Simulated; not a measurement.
# RuRb2Br6, r2SCAN: a self-consistent calculation at fixed positions

Program: an electronic-structure code (development build), plane waves with its own PAW datasets. The cell is a known structure type with other elements put in, at an estimated volume. It was generated, and needn't be a real material.

## Input

Lengths are in Å, energies in eV and positions fractional. Keys for the starting density, mixing and convergence are left out.

```yaml
crystal:
  lattice:
    - [0.0, 5.056, 5.056]
    - [5.056, 0.0, 5.056]
    - [5.056, 5.056, 0.0]
  atoms:
    - { symbol: Ru, position: [0.0, 0.0, 0.0] }
    - { symbol: Rb, position: [0.25, 0.25, 0.25] }
    - { symbol: Rb, position: [0.75, 0.75, 0.75] }
    - { symbol: Br, position: [0.75, 0.25, 0.25] }
    - { symbol: Br, position: [0.25, 0.75, 0.25] }
    - { symbol: Br, position: [0.25, 0.75, 0.75] }
    - { symbol: Br, position: [0.75, 0.25, 0.75] }
    - { symbol: Br, position: [0.25, 0.25, 0.75] }
    - { symbol: Br, position: [0.75, 0.75, 0.25] }
kpoints:
  mp_grid: { grid: [3, 3, 3], shift: [0.0, 0.0, 0.0] }
magnetization:
  spin_polarized: false
scf:
  occupations: { method: fermi_dirac, width: 0.0326 }
  lower_state_search: "off"
hamiltonian:
  pseudopotentials: { kind: paw }
  xc: r2scan
basis:
  ecutwfc: 500
```

## Result

- Free energy: -29213.6648 eV per cell, -3245.9628 eV per atom (its zero depends on the PAW datasets)
- Energy extrapolated to zero smearing: -29213.6406 eV per cell
- Valence electrons: 76
- k-points at the start of the run: 4
- Spin: not polarised

Electrons near each atom are the smooth valence density's integral over a sphere (radii in Å: Ru 1.40, Rb 1.40, Br 1.40). The spheres may overlap, only waves up to 11 Å⁻¹ are summed, and the values aren't ionic charges.

| Atom | Electrons |
|---|---|
| Ru 1 | 14.91 |
| Rb 2 | 7.46 |
| Rb 3 | 7.46 |
| Br 4 | 6.10 |
| Br 5 | 6.10 |
| Br 6 | 6.10 |
| Br 7 | 6.10 |
| Br 8 | 6.10 |
| Br 9 | 6.10 |

Long-wave Fourier components of the smooth valence density, as its integral over the cell times exp(-iG·r), in electrons:

| h k l | d, Å | Re | Im |
|---|---|---|---|
| 0 0 1 | 5.838 | 13.7 | 0.00 |
| 0 1 0 | 5.838 | 13.7 | 0.00 |
| 1 0 0 | 5.838 | 13.7 | 0.00 |
| 1 1 1 | 5.838 | 13.7 | 0.00 |
| 0 1 1 | 5.056 | 10.2 | 0.00 |
| 1 0 1 | 5.056 | 10.2 | 0.00 |
| 1 1 0 | 5.056 | 10.2 | 0.00 |
| 0 1 -1 | 3.575 | 13.4 | 0.00 |
| 1 0 -1 | 3.575 | 13.4 | 0.00 |
| 1 1 2 | 3.575 | 13.4 | 0.00 |
| 1 -1 0 | 3.575 | 13.4 | 0.00 |
| 1 2 1 | 3.575 | 13.4 | 0.00 |
| 2 1 1 | 3.575 | 13.4 | 0.00 |
| 0 1 2 | 3.049 | 9.70 | 0.00 |

This state isn't known to be the ground state.
